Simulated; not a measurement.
# RuLuBa2O6, PBE +U: a self-consistent calculation at fixed positions

Program: an electronic-structure code (development build), plane waves with its own PAW datasets. The cell is a known structure type with other elements put in, at an estimated volume. It was generated, and needn't be a real material.

## Input

Lengths are in Å, energies in eV and positions fractional. Keys for the starting density, mixing and convergence are left out.

```yaml
crystal:
  lattice:
    - [0.0, 4.17789313, 4.17789313]
    - [4.17789313, 0.0, 4.17789313]
    - [4.17789313, 4.17789313, 0.0]
  atoms:
    - { symbol: Ru, position: [0.0, 0.0, 0.0], spin: 3.0 }
    - { symbol: Lu, position: [0.5, 0.5, 0.5] }
    - { symbol: Ba, position: [0.25, 0.25, 0.25] }
    - { symbol: Ba, position: [0.75, 0.75, 0.75] }
    - { symbol: O, position: [0.763290603, 0.236709397, 0.236709397] }
    - { symbol: O, position: [0.236709397, 0.763290603, 0.763290603] }
    - { symbol: O, position: [0.236709397, 0.763290603, 0.236709397] }
    - { symbol: O, position: [0.763290603, 0.236709397, 0.763290603] }
    - { symbol: O, position: [0.236709397, 0.236709397, 0.763290603] }
    - { symbol: O, position: [0.763290603, 0.763290603, 0.236709397] }
kpoints:
  mp_grid: { grid: [4, 4, 4], shift: [0.0, 0.0, 0.0] }
magnetization:
  spin_polarized: true
scf:
  occupations: { method: fermi_dirac }
hamiltonian:
  pseudopotentials: { kind: paw }
  xc: pbe
  hubbard:
    projectors: all-electron-ortho-atomic
    sites: [{ species: Ru, l: d, u_eff: 1.21 }]
basis:
  ecutwfc: 420
```

## Result

- Free energy: -35923.4342 eV per cell, -3592.3434 eV per atom (its zero depends on the PAW datasets)
- Energy extrapolated to zero smearing: -35923.4256 eV per cell
- Valence electrons: 97
- k-points at the start of the run: 8
- Spin: collinear
- Total spin moment of the cell: about 3.0 μB

Electrons near each atom are the smooth valence density's integral over a sphere (radii in Å: Ru 1.40, Lu 1.40, Ba 1.40, O 0.95). The spheres may overlap, only waves up to 11 Å⁻¹ are summed, and the values aren't ionic charges. The spin moments are the program's own, from other spheres that don't overlap.

| Atom | Electrons | Spin moment, μB |
|---|---|---|
| Ru 1 | 15.67 | 1.51 |
| Lu 2 | 23.22 | 0.01 |
| Ba 3 | 7.36 | 0.01 |
| Ba 4 | 7.36 | 0.01 |
| O 5 | 5.68 | 0.12 |
| O 6 | 5.68 | 0.12 |
| O 7 | 5.68 | 0.12 |
| O 8 | 5.68 | 0.12 |
| O 9 | 5.68 | 0.12 |
| O 10 | 5.68 | 0.12 |

Eigenvalues of the Hubbard occupation matrices (spin up; spin down):

- Ru 1 4d: 0.50 0.50 0.98 0.98 0.98; 0.40 0.40 0.40 0.45 0.45

Long-wave Fourier components of the smooth valence density, as its integral over the cell times exp(-iG·r), in electrons:

| h k l | d, Å | Re | Im |
|---|---|---|---|
| 0 0 1 | 4.824 | -5.66 | 0.00 |
| 0 1 0 | 4.824 | -5.66 | 0.00 |
| 1 0 0 | 4.824 | -5.66 | 0.00 |
| 1 1 1 | 4.824 | -5.66 | 0.00 |
| 0 1 1 | 4.178 | 31.6 | 0.00 |
| 1 0 1 | 4.178 | 31.6 | 0.00 |
| 1 1 0 | 4.178 | 31.6 | 0.00 |
| 0 1 -1 | 2.954 | 24.2 | 0.00 |
| 1 0 -1 | 2.954 | 24.2 | 0.00 |
| 1 1 2 | 2.954 | 24.2 | 0.00 |
| 1 -1 0 | 2.954 | 24.2 | 0.00 |
| 1 2 1 | 2.954 | 24.2 | 0.00 |
| 2 1 1 | 2.954 | 24.2 | 0.00 |
| 0 1 2 | 2.519 | -8.15 | 0.00 |

This state isn't known to be the ground state.
